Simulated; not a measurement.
# BiRb2LaF6, r2SCAN: a self-consistent calculation at fixed positions

Program: an electronic-structure code (development build), plane waves with its own PAW datasets. The cell is a known structure type with other elements put in, then strained and with its atoms displaced. It was generated, and needn't be a real material.

## Input

Lengths are in Å, energies in eV and positions fractional. Keys for the starting density, mixing and convergence are left out.

```yaml
crystal:
  lattice:
    - [0.027995, 4.409827, 4.552171]
    - [4.507455, 0.048417, 4.53175]
    - [4.516518, 4.398469, 0.039353]
  atoms:
    - { symbol: Bi, position: [0.999501, 0.978646, 0.004776] }
    - { symbol: Rb, position: [0.26622, 0.257573, 0.24275] }
    - { symbol: Rb, position: [0.752179, 0.751038, 0.747532] }
    - { symbol: La, position: [0.485479, 0.518051, 0.500813] }
    - { symbol: F, position: [0.755277, 0.229142, 0.248363] }
    - { symbol: F, position: [0.213521, 0.764879, 0.274505] }
    - { symbol: F, position: [0.222686, 0.784983, 0.732614] }
    - { symbol: F, position: [0.760448, 0.242523, 0.732694] }
    - { symbol: F, position: [0.217702, 0.249426, 0.774028] }
    - { symbol: F, position: [0.763669, 0.751518, 0.248509] }
kpoints:
  mp_grid: { grid: [4, 4, 4], shift: [0.5, 0.5, 0.0] }
magnetization:
  spin_polarized: false
scf:
  occupations: { method: fermi_dirac, width: 0.0242 }
  lower_state_search: "off"
hamiltonian:
  pseudopotentials: { kind: paw }
  xc: r2scan
basis:
  ecutwfc: 500
```

## Result

- Free energy: -30096.8728 eV per cell, -3009.6873 eV per atom (its zero depends on the PAW datasets)
- Energy extrapolated to zero smearing: -30096.8660 eV per cell
- Valence electrons: 86
- k-points at the start of the run: 32
- Spin: not polarised

Electrons near each atom are the smooth valence density's integral over a sphere (radii in Å: Bi 1.40, Rb 1.40, La 1.40, F 0.96). The spheres may overlap, only waves up to 11 Å⁻¹ are summed, and the values aren't ionic charges.

| Atom | Electrons |
|---|---|
| Bi 1 | 13.03 |
| Rb 2 | 7.49 |
| Rb 3 | 7.49 |
| La 4 | 8.38 |
| F 5 | 6.76 |
| F 6 | 6.81 |
| F 7 | 6.81 |
| F 8 | 6.78 |
| F 9 | 6.75 |
| F 10 | 6.80 |

Long-wave Fourier components of the smooth valence density, as its integral over the cell times exp(-iG·r), in electrons:

| h k l | d, Å | Re | Im |
|---|---|---|---|
| 1 1 1 | 5.201 | 5.41 | 1.36 |
| 1 0 0 | 5.158 | 8.70 | -0.26 |
| 0 0 1 | 5.140 | 3.21 | -0.37 |
| 0 1 0 | 5.125 | 7.12 | 2.22 |
| 1 1 0 | 4.522 | 18.2 | 2.71 |
| 0 1 1 | 4.498 | 17.6 | -1.38 |
| 1 0 1 | 4.380 | 17.5 | 1.28 |
| 1 2 1 | 3.196 | 10.3 | 0.57 |
| 1 0 -1 | 3.182 | 10.1 | -0.52 |
| 2 1 1 | 3.167 | 10.3 | 0.11 |
| 1 1 2 | 3.151 | 10.7 | -2.44 |
| 0 1 -1 | 3.125 | 9.65 | -1.51 |
| 1 -1 0 | 3.125 | 10.3 | -2.09 |
| 2 2 1 | 2.733 | 1.62 | 2.08 |

This state isn't known to be the ground state.
